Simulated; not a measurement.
# SeF3, ωPBEh: a self-consistent calculation at fixed positions

Program: an electronic-structure code (development build), plane waves with its own PAW datasets. The system is an isolated atom, molecule or cluster in a periodic box.

## Input

Lengths are in Å, energies in eV and positions fractional. Keys for the starting density, mixing and convergence are left out.

```yaml
crystal:
  lattice:
    - [14.44158, 0.0, 0.0]
    - [0.0, 12.861992, 0.0]
    - [0.0, 0.0, 14.743327]
  atoms:
    - { symbol: Se, position: [0.484911241, 0.463286785, 0.499575464] }
    - { symbol: F, position: [0.412613515, 0.510795581, 0.595831325] }
    - { symbol: F, position: [0.587386485, 0.536713215, 0.516588257] }
    - { symbol: F, position: [0.432189741, 0.515511226, 0.404168675] }
kpoints:
  mp_grid: { grid: [1, 1, 1], shift: [0, 0, 0] }
magnetization:
  spin_polarized: false
scf:
  occupations: { method: fermi_dirac }
hamiltonian:
  pseudopotentials: { kind: paw }
  xc: wpbeh
basis:
  ecutwfc: 420
```

## Result

- Free energy: -7890.2850 eV per cell, -1972.5712 eV per atom (its zero depends on the PAW datasets)
- Valence electrons: 37
- k-points at the start of the run: 1
- Spin: not polarised

Electrons near each atom are the smooth valence density's integral over a sphere (radii in Å: Se 1.40, F 0.96). The spheres may overlap, only waves up to 11 Å⁻¹ are summed, and the values aren't ionic charges.

| Atom | Electrons |
|---|---|
| Se 1 | 15.82 |
| F 2 | 6.68 |
| F 3 | 6.70 |
| F 4 | 6.73 |

Long-wave Fourier components of the smooth valence density, as its integral over the cell times exp(-iG·r), in electrons:

| h k l | d, Å | Re | Im |
|---|---|---|---|
| 0 0 1 | 14.743 | -33.9 | 0.76 |
| 1 0 0 | 14.442 | -33.6 | -4.40 |
| 0 1 0 | 12.862 | -35.6 | -0.66 |
| 1 0 1 | 10.317 | 31.0 | 2.79 |
| 1 0 -1 | 10.317 | 30.8 | 3.58 |
| 0 1 1 | 9.692 | 32.5 | 0.10 |
| 0 1 -1 | 9.692 | 32.7 | 1.59 |
| 1 1 0 | 9.605 | 31.7 | 5.34 |
| 1 -1 0 | 9.605 | 32.9 | 3.38 |
| 1 1 1 | 8.048 | -29.1 | -4.03 |
| 1 1 -1 | 8.048 | -29.0 | -4.59 |
| 1 -1 1 | 8.048 | -30.5 | -1.53 |
| 1 -1 -1 | 8.048 | -30.2 | -2.53 |
| 0 0 2 | 7.372 | 25.8 | -1.41 |

This state isn't known to be the ground state.
